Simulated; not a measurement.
# Br2B6La4, PBE: a self-consistent calculation at fixed positions

Program: an electronic-structure code (development build), plane waves with its own PAW datasets. The cell is a known structure type with other elements put in, then strained and with its atoms displaced. It was generated, and needn't be a real material.

## Input

Lengths are in Å, energies in eV and positions fractional. Keys for the starting density, mixing and convergence are left out.

```yaml
crystal:
  lattice:
    - [3.869981, 0.001818, -0.008633]
    - [-1.933416, 3.35532, 0.000551]
    - [-0.03415, -0.017198, 15.326655]
  atoms:
    - { symbol: Br, position: [0.996975, 0.975863, 0.494614] }
    - { symbol: Br, position: [0.004806, 0.970782, 0.009201] }
    - { symbol: B, position: [0.636014, 0.831559, 0.268047] }
    - { symbol: B, position: [0.865704, 0.678597, 0.762795] }
    - { symbol: B, position: [0.09407, 0.796516, 0.247699] }
    - { symbol: B, position: [0.350378, 0.17469, 0.743929] }
    - { symbol: B, position: [0.15957, 0.297801, 0.230396] }
    - { symbol: B, position: [0.85952, 0.178879, 0.745724] }
    - { symbol: La, position: [0.650867, 0.313783, 0.347002] }
    - { symbol: La, position: [0.335364, 0.654048, 0.871548] }
    - { symbol: La, position: [0.698983, 0.344862, 0.133331] }
    - { symbol: La, position: [0.336303, 0.626943, 0.619233] }
kpoints:
  mp_grid: { grid: [5, 5, 2], shift: [0.5, 0.5, 0.0] }
magnetization:
  spin_polarized: false
scf:
  occupations: { method: fermi_dirac }
  lower_state_search: "off"
hamiltonian:
  pseudopotentials: { kind: paw }
  xc: pbe
basis:
  ecutwfc: 420
```

## Result

- Free energy: -31503.7819 eV per cell, -2625.3152 eV per atom (its zero depends on the PAW datasets)
- Energy extrapolated to zero smearing: -31503.6907 eV per cell
- Valence electrons: 76
- k-points at the start of the run: 26
- Spin: not polarised

Electrons near each atom are the smooth valence density's integral over a sphere (radii in Å: Br 1.40, B 1.15, La 1.40). The spheres may overlap, only waves up to 11 Å⁻¹ are summed, and the values aren't ionic charges.

| Atom | Electrons |
|---|---|
| Br 1 | 6.27 |
| Br 2 | 6.30 |
| B 3 | 3.14 |
| B 4 | 2.91 |
| B 5 | 3.13 |
| B 6 | 2.90 |
| B 7 | 3.05 |
| B 8 | 2.90 |
| La 9 | 8.80 |
| La 10 | 8.46 |
| La 11 | 8.62 |
| La 12 | 8.41 |

Long-wave Fourier components of the smooth valence density, as its integral over the cell times exp(-iG·r), in electrons:

| h k l | d, Å | Re | Im |
|---|---|---|---|
| 0 0 1 | 15.326 | 0.70 | -2.31 |
| 0 0 2 | 7.663 | -7.96 | -0.83 |
| 0 0 3 | 5.109 | -0.07 | 2.94 |
| 0 0 4 | 3.832 | -2.81 | -4.29 |
| 0 1 0 | 3.356 | -2.47 | 0.03 |
| 1 0 0 | 3.354 | -0.19 | 0.40 |
| 1 -1 0 | 3.351 | -0.19 | -0.44 |
| 0 1 -1 | 3.280 | 8.20 | 1.05 |
| 1 0 -1 | 3.280 | -8.91 | 0.85 |
| 0 1 1 | 3.277 | -9.21 | -0.95 |
| 1 -1 -1 | 3.276 | 8.79 | -2.18 |
| 1 0 1 | 3.273 | 11.1 | 0.20 |
| 1 -1 1 | 3.272 | -10.6 | 0.19 |
| 1 0 -2 | 3.078 | 5.04 | -0.34 |

This state isn't known to be the ground state.
